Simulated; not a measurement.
# TmH2Cu2Pt2, r2SCAN +U: a self-consistent calculation at fixed positions

Program: an electronic-structure code (development build), plane waves with its own PAW datasets. The cell is a stack of two films. It was generated, and needn't be a real material.

## Input

Lengths are in Å, energies in eV and positions fractional. Keys for the starting density, mixing and convergence are left out.

```yaml
crystal:
  lattice:
    - [4.493844, 0.043283, -0.016213]
    - [-0.054022, -3.69976, 0.054861]
    - [-0.033556, -0.136357, 9.335082]
  atoms:
    - { symbol: Tm, position: [0.538305, 0.839307, 0.118261] }
    - { symbol: H, position: [0.787152, 0.308709, 0.107336] }
    - { symbol: H, position: [0.285046, 0.328985, 0.097663] }
    - { symbol: Cu, position: [0.512668, 0.178885, 0.380002] }
    - { symbol: Cu, position: [0.517261, 0.20605, 0.7114] }
    - { symbol: Pt, position: [0.024771, 0.68747, 0.538572] }
    - { symbol: Pt, position: [0.989307, 0.707314, 0.909358] }
kpoints:
  mp_grid: { grid: [4, 5, 2], shift: [0.5, 0.0, 0.0] }
magnetization:
  spin_polarized: false
scf:
  occupations: { method: fermi_dirac }
hamiltonian:
  pseudopotentials: { kind: paw }
  xc: r2scan
  hubbard:
    projectors: all-electron-ortho-atomic
    sites:
      - { species: Cu, l: d, u_eff: 6.2 }
      - { species: Tm, l: f, u_eff: 3.74 }
basis:
  ecutwfc: 500
```

## Result

- Free energy: -51280.8880 eV per cell, -7325.8411 eV per atom (its zero depends on the PAW datasets)
- Energy extrapolated to zero smearing: -51280.8073 eV per cell
- Valence electrons: 99
- k-points at the start of the run: 20
- Spin: not polarised

Electrons near each atom are the smooth valence density's integral over a sphere (radii in Å: Tm 1.40, H 0.66, Cu 1.40, Pt 1.40). The spheres may overlap, only waves up to 11 Å⁻¹ are summed, and the values aren't ionic charges.

| Atom | Electrons |
|---|---|
| Tm 1 | 20.76 |
| H 2 | 0.63 |
| H 3 | 0.62 |
| Cu 4 | 18.02 |
| Cu 5 | 17.87 |
| Pt 6 | 16.52 |
| Pt 7 | 16.59 |

Eigenvalues of the Hubbard occupation matrices (for one spin):

- Tm 1 4f: 0.26 1.00 1.00 1.00 1.00 1.00 1.00
- Cu 4 3d: 0.99 0.99 0.99 0.99 1.00
- Cu 5 3d: 0.99 0.99 1.00 1.00 1.00

Long-wave Fourier components of the smooth valence density, as its integral over the cell times exp(-iG·r), in electrons:

| h k l | d, Å | Re | Im |
|---|---|---|---|
| 0 0 1 | 9.332 | -2.43 | 2.65 |
| 0 0 2 | 4.666 | 7.27 | -5.33 |
| 1 0 0 | 4.493 | -23.1 | 6.37 |
| 1 0 -1 | 4.059 | -1.00 | -13.2 |
| 1 0 1 | 4.037 | 3.25 | 22.4 |
| 0 1 0 | 3.698 | 11.4 | 7.86 |
| 0 1 1 | 3.473 | 6.48 | 13.1 |
| 0 1 -1 | 3.404 | -2.55 | 30.8 |
| 1 0 -2 | 3.247 | 24.1 | -15.5 |
| 1 0 2 | 3.226 | 27.8 | 10.7 |
| 0 0 3 | 3.111 | -0.91 | -18.1 |
| 0 1 2 | 2.940 | 6.18 | 21.6 |
| 1 -1 0 | 2.889 | -25.0 | -30.3 |
| 0 1 -2 | 2.858 | -20.6 | 28.8 |

This state isn't known to be the ground state.
